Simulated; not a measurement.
# Tb2O3Pr, PBE: a self-consistent calculation at fixed positions

Program: an electronic-structure code (development build), plane waves with its own PAW datasets. The cell is a known structure type with other elements put in, then strained and with its atoms displaced. It was generated, and needn't be a real material.

## Input

Lengths are in Å, energies in eV and positions fractional. Keys for the starting density, mixing and convergence are left out.

```yaml
crystal:
  lattice:
    - [0.063712, 4.975717, 0.104778]
    - [5.29431, -2.419369, -0.077387]
    - [0.018249, -0.082222, -3.959038]
  atoms:
    - { symbol: Tb, position: [0.650714, 0.309797, 0.503344] }
    - { symbol: Tb, position: [0.33685, 0.677165, 0.506429] }
    - { symbol: O, position: [0.489044, 0.990355, 0.013372] }
    - { symbol: O, position: [0.852761, 0.720151, 0.49025] }
    - { symbol: O, position: [0.13722, 0.296801, 0.497861] }
    - { symbol: Pr, position: [0.995695, 0.993888, 0.004854] }
kpoints:
  mp_grid: { grid: [4, 4, 5], shift: [0.5, 0.0, 0.5] }
magnetization:
  spin_polarized: false
scf:
  occupations: { method: fermi_dirac }
  lower_state_search: "off"
hamiltonian:
  pseudopotentials: { kind: paw }
  xc: pbe
basis:
  ecutwfc: 420
```

## Result

- Free energy: -28522.8922 eV per cell, -4753.8154 eV per atom (its zero depends on the PAW datasets)
- Energy extrapolated to zero smearing: -28521.9905 eV per cell
- Valence electrons: 69
- k-points at the start of the run: 40
- Spin: not polarised

Electrons near each atom are the smooth valence density's integral over a sphere (radii in Å: Tb 1.40, O 0.95, Pr 1.40). The spheres may overlap, only waves up to 11 Å⁻¹ are summed, and the values aren't ionic charges.

| Atom | Electrons |
|---|---|
| Tb 1 | 17.03 |
| Tb 2 | 17.15 |
| O 3 | 5.60 |
| O 4 | 5.67 |
| O 5 | 5.70 |
| Pr 6 | 10.46 |

Long-wave Fourier components of the smooth valence density, as its integral over the cell times exp(-iG·r), in electrons:

| h k l | d, Å | Re | Im |
|---|---|---|---|
| 0 1 0 | 5.325 | -0.32 | 0.33 |
| 1 0 0 | 4.550 | -6.39 | -0.57 |
| 1 -1 0 | 4.460 | -6.24 | 0.44 |
| 0 0 1 | 3.956 | -25.3 | -0.20 |
| 0 1 1 | 3.191 | 22.9 | -0.01 |
| 0 1 -1 | 3.160 | 22.6 | 1.62 |
| 1 0 -1 | 3.037 | 8.20 | 0.57 |
| 1 -1 -1 | 3.023 | 8.75 | -0.19 |
| 1 0 1 | 2.936 | 8.54 | -0.21 |
| 1 1 0 | 2.925 | 15.5 | 1.76 |
| 1 -1 1 | 2.900 | 7.60 | -0.96 |
| 1 -2 0 | 2.854 | 15.1 | -2.08 |
| 0 2 0 | 2.662 | -12.7 | 0.50 |
| 2 -1 0 | 2.486 | 35.7 | 2.02 |

This state isn't known to be the ground state.
